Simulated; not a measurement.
# O2V6, PBE +U: a self-consistent calculation at fixed positions

Program: an electronic-structure code (development build), plane waves with its own PAW datasets. The cell is a known structure type with other elements put in, at an estimated volume. It was generated, and needn't be a real material.

## Input

Lengths are in Å, energies in eV and positions fractional. Keys for the starting density, mixing and convergence are left out.

```yaml
crystal:
  lattice:
    - [5.292099, 0.0, 0.0]
    - [-2.646049, 4.583094, 0.0]
    - [0.0, 0.0, 4.884913]
  atoms:
    - { symbol: O, position: [0.3333, 0.6667, 0.25] }
    - { symbol: O, position: [0.6666, 0.3333, 0.75] }
    - { symbol: V, position: [0.3333, 0.0, 0.0], spin: 2.0 }
    - { symbol: V, position: [0.3333, 0.3333, 0.5], spin: 2.0 }
    - { symbol: V, position: [0.0, 0.3333, 0.0], spin: 2.0 }
    - { symbol: V, position: [0.6667, 0.0, 0.5], spin: 2.0 }
    - { symbol: V, position: [0.6667, 0.6667, 0.0], spin: 2.0 }
    - { symbol: V, position: [0.0, 0.6667, 0.5], spin: 2.0 }
kpoints:
  mp_grid: { grid: [4, 4, 4], shift: [0.0, 0.0, 0.0] }
magnetization:
  spin_polarized: true
scf:
  occupations: { method: fermi_dirac }
hamiltonian:
  pseudopotentials: { kind: paw }
  xc: pbe
  hubbard:
    projectors: all-electron-ortho-atomic
    sites: [{ species: V, l: d, u_eff: 4.47 }]
    double_counting: amf
total_charge: 1
basis:
  ecutwfc: 420
```

## Result

- Free energy: -18629.6397 eV per cell, -2328.7050 eV per atom (its zero depends on the PAW datasets)
- Energy extrapolated to zero smearing: -18629.6041 eV per cell
- Valence electrons: 89
- k-points at the start of the run: 24
- Spin: collinear
- Total spin moment of the cell: about 3.5 μB

Electrons near each atom are the smooth valence density's integral over a sphere (radii in Å: O 0.95, V 1.40). The spheres may overlap, only waves up to 11 Å⁻¹ are summed, and the values aren't ionic charges. The spin moments are the program's own, from other spheres that don't overlap.

| Atom | Electrons | Spin moment, μB |
|---|---|---|
| O 1 | 5.73 | 0.10 |
| O 2 | 5.73 | 0.10 |
| V 3 | 11.99 | 0.14 |
| V 4 | 11.91 | 0.60 |
| V 5 | 11.91 | 0.60 |
| V 6 | 11.99 | 0.14 |
| V 7 | 11.91 | 0.60 |
| V 8 | 11.91 | 0.60 |

Long-wave Fourier components of the smooth valence density, as its integral over the cell times exp(-iG·r), in electrons:

| h k l | d, Å | Re | Im |
|---|---|---|---|
| 0 1 0 | 4.583 | -5.10 | 0.00 |
| 1 0 0 | 4.583 | -5.22 | 0.00 |
| 1 -1 0 | 4.583 | -5.22 | 0.00 |
| 0 1 1 | 3.342 | 7.85 | 0.00 |
| 0 1 -1 | 3.342 | -7.85 | 0.00 |
| 1 0 1 | 3.342 | -7.90 | -0.12 |
| 1 0 -1 | 3.342 | 7.90 | -0.11 |
| 1 -1 1 | 3.342 | 7.90 | -0.11 |
| 1 -1 -1 | 3.342 | -7.90 | -0.12 |
| 1 1 0 | 2.646 | -14.5 | 0.00 |
| 1 -2 0 | 2.646 | -14.5 | 0.00 |
| 2 -1 0 | 2.646 | -14.5 | 0.01 |
| 0 0 2 | 2.442 | 34.8 | 0.00 |
| 1 -2 1 | 2.327 | 0.04 | -35.1 |

A later search on this cell and these settings reached a lower state, so the state above isn't the ground state.
